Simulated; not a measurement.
# Sb4Zr4Pd4, r2SCAN: a self-consistent calculation at fixed positions

Program: an electronic-structure code (development build), plane waves with its own PAW datasets. The cell is strained, with displaced atoms. It was generated, and needn't be a real material.

## Input

Lengths are in Å, energies in eV and positions fractional. Keys for the starting density, mixing and convergence are left out.

```yaml
crystal:
  lattice:
    - [6.841036, 0.010197, 0.049452]
    - [0.006418, 4.407374, -0.009015]
    - [0.057116, -0.016542, 7.778558]
  atoms:
    - { symbol: Sb, position: [0.265354, 0.231789, 0.102144] }
    - { symbol: Sb, position: [0.222891, 0.764907, 0.611445] }
    - { symbol: Sb, position: [0.756287, 0.263794, 0.387928] }
    - { symbol: Sb, position: [0.736503, 0.746657, 0.882468] }
    - { symbol: Zr, position: [0.538076, 0.250636, 0.726247] }
    - { symbol: Zr, position: [0.977, 0.739894, 0.201514] }
    - { symbol: Zr, position: [0.015441, 0.24206, 0.788561] }
    - { symbol: Zr, position: [0.490005, 0.742052, 0.29653] }
    - { symbol: Pd, position: [0.646842, 0.268241, 0.07023] }
    - { symbol: Pd, position: [0.842974, 0.719993, 0.57243] }
    - { symbol: Pd, position: [0.155581, 0.223188, 0.410948] }
    - { symbol: Pd, position: [0.345423, 0.749342, 0.935069] }
kpoints:
  mp_grid: { grid: [3, 4, 3], shift: [0.0, 0.5, 0.0] }
magnetization:
  spin_polarized: false
scf:
  occupations: { method: fermi_dirac, width: 0.046 }
  lower_state_search: "off"
hamiltonian:
  pseudopotentials: { kind: paw }
  xc: r2scan
basis:
  ecutwfc: 500
```

## Result

- Free energy: -70728.2033 eV per cell, -5894.0169 eV per atom (its zero depends on the PAW datasets)
- Energy extrapolated to zero smearing: -70728.1896 eV per cell
- Valence electrons: 180
- k-points at the start of the run: 18
- Spin: not polarised

Electrons near each atom are the smooth valence density's integral over a sphere (radii in Å: Sb 1.40, Zr 1.40, Pd 1.40). The spheres may overlap, only waves up to 11 Å⁻¹ are summed, and the values aren't ionic charges.

| Atom | Electrons |
|---|---|
| Sb 1 | 13.48 |
| Sb 2 | 13.39 |
| Sb 3 | 13.45 |
| Sb 4 | 13.50 |
| Zr 5 | 9.98 |
| Zr 6 | 9.92 |
| Zr 7 | 9.97 |
| Zr 8 | 9.94 |
| Pd 9 | 17.60 |
| Pd 10 | 17.63 |
| Pd 11 | 17.54 |
| Pd 12 | 17.58 |

Long-wave Fourier components of the smooth valence density, as its integral over the cell times exp(-iG·r), in electrons:

| h k l | d, Å | Re | Im |
|---|---|---|---|
| 0 0 1 | 7.778 | 2.56 | -0.54 |
| 1 0 0 | 6.840 | -0.41 | 2.08 |
| 1 0 1 | 5.174 | -28.7 | -1.22 |
| 1 0 -1 | 5.100 | -23.5 | -2.97 |
| 0 1 0 | 4.407 | -1.44 | 0.10 |
| 0 0 2 | 3.889 | 13.7 | 2.50 |
| 0 1 -1 | 3.841 | 22.0 | -1.40 |
| 0 1 1 | 3.828 | -22.6 | -1.77 |
| 1 1 0 | 3.710 | 1.28 | -7.00 |
| 1 -1 0 | 3.700 | 1.06 | -10.1 |
| 2 0 0 | 3.420 | -30.8 | -4.47 |
| 1 0 2 | 3.402 | -5.08 | -4.30 |
| 1 0 -2 | 3.360 | 1.13 | -0.12 |
| 1 -1 1 | 3.356 | -6.03 | -0.42 |

This state isn't known to be the ground state.
